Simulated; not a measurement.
# Os2S4, r2SCAN: a self-consistent calculation at fixed positions

Program: an electronic-structure code (development build), plane waves with its own PAW datasets. The cell is a known structure type with other elements put in, at an estimated volume. It was generated, and needn't be a real material.

## Input

Lengths are in Å, energies in eV and positions fractional. Keys for the starting density, mixing and convergence are left out.

```yaml
crystal:
  lattice:
    - [6.060874, 0.0, 0.0]
    - [0.0, 3.716232, 0.0]
    - [0.0, 0.0, 5.30003]
  atoms:
    - { symbol: Os, position: [0.25, 0.25, 0.1535] }
    - { symbol: Os, position: [0.75, 0.75, 0.8465] }
    - { symbol: S, position: [0.058, 0.25, 0.632] }
    - { symbol: S, position: [0.442, 0.25, 0.632] }
    - { symbol: S, position: [0.558, 0.75, 0.368] }
    - { symbol: S, position: [0.942, 0.75, 0.368] }
kpoints:
  mp_grid: { grid: [3, 5, 4], shift: [0.0, 0.0, 0.0] }
magnetization:
  spin_polarized: false
scf:
  occupations: { method: fermi_dirac }
  lower_state_search: "off"
hamiltonian:
  pseudopotentials: { kind: paw }
  xc: r2scan
basis:
  ecutwfc: 500
```

## Result

- Free energy: -26405.6677 eV per cell, -4400.9446 eV per atom (its zero depends on the PAW datasets)
- Energy extrapolated to zero smearing: -26405.4990 eV per cell
- Valence electrons: 56
- k-points at the start of the run: 18
- Spin: not polarised

Electrons near each atom are the smooth valence density's integral over a sphere (radii in Å: Os 1.40, S 1.32). The spheres may overlap, only waves up to 11 Å⁻¹ are summed, and the values aren't ionic charges.

| Atom | Electrons |
|---|---|
| Os 1 | 14.28 |
| Os 2 | 14.28 |
| S 3 | 5.23 |
| S 4 | 5.23 |
| S 5 | 5.23 |
| S 6 | 5.23 |

Long-wave Fourier components of the smooth valence density, as the integral over the cell of the density times exp(-iG·r), in electrons:

| h k l | d, Å | Re | Im |
|---|---|---|---|
| 0 0 1 | 5.300 | 2.84 | 0.00 |
| 1 0 1 | 3.990 | -14.9 | 0.00 |
| 1 0 -1 | 3.990 | 14.9 | 0.00 |
| 1 1 0 | 3.168 | -22.9 | 0.00 |
| 1 -1 0 | 3.168 | 22.9 | 0.00 |
| 0 1 1 | 3.043 | -7.54 | 0.00 |
| 0 1 -1 | 3.043 | 7.54 | 0.00 |
| 2 0 0 | 3.030 | -10.7 | 0.00 |
| 1 1 1 | 2.719 | -7.18 | 0.00 |
| 1 1 -1 | 2.719 | -7.18 | 0.00 |
| 1 -1 1 | 2.719 | 7.18 | 0.00 |
| 1 -1 -1 | 2.719 | 7.18 | 0.00 |
| 0 0 2 | 2.650 | -6.39 | 0.00 |
| 2 0 1 | 2.631 | -12.8 | 0.00 |

This state isn't known to be the ground state.
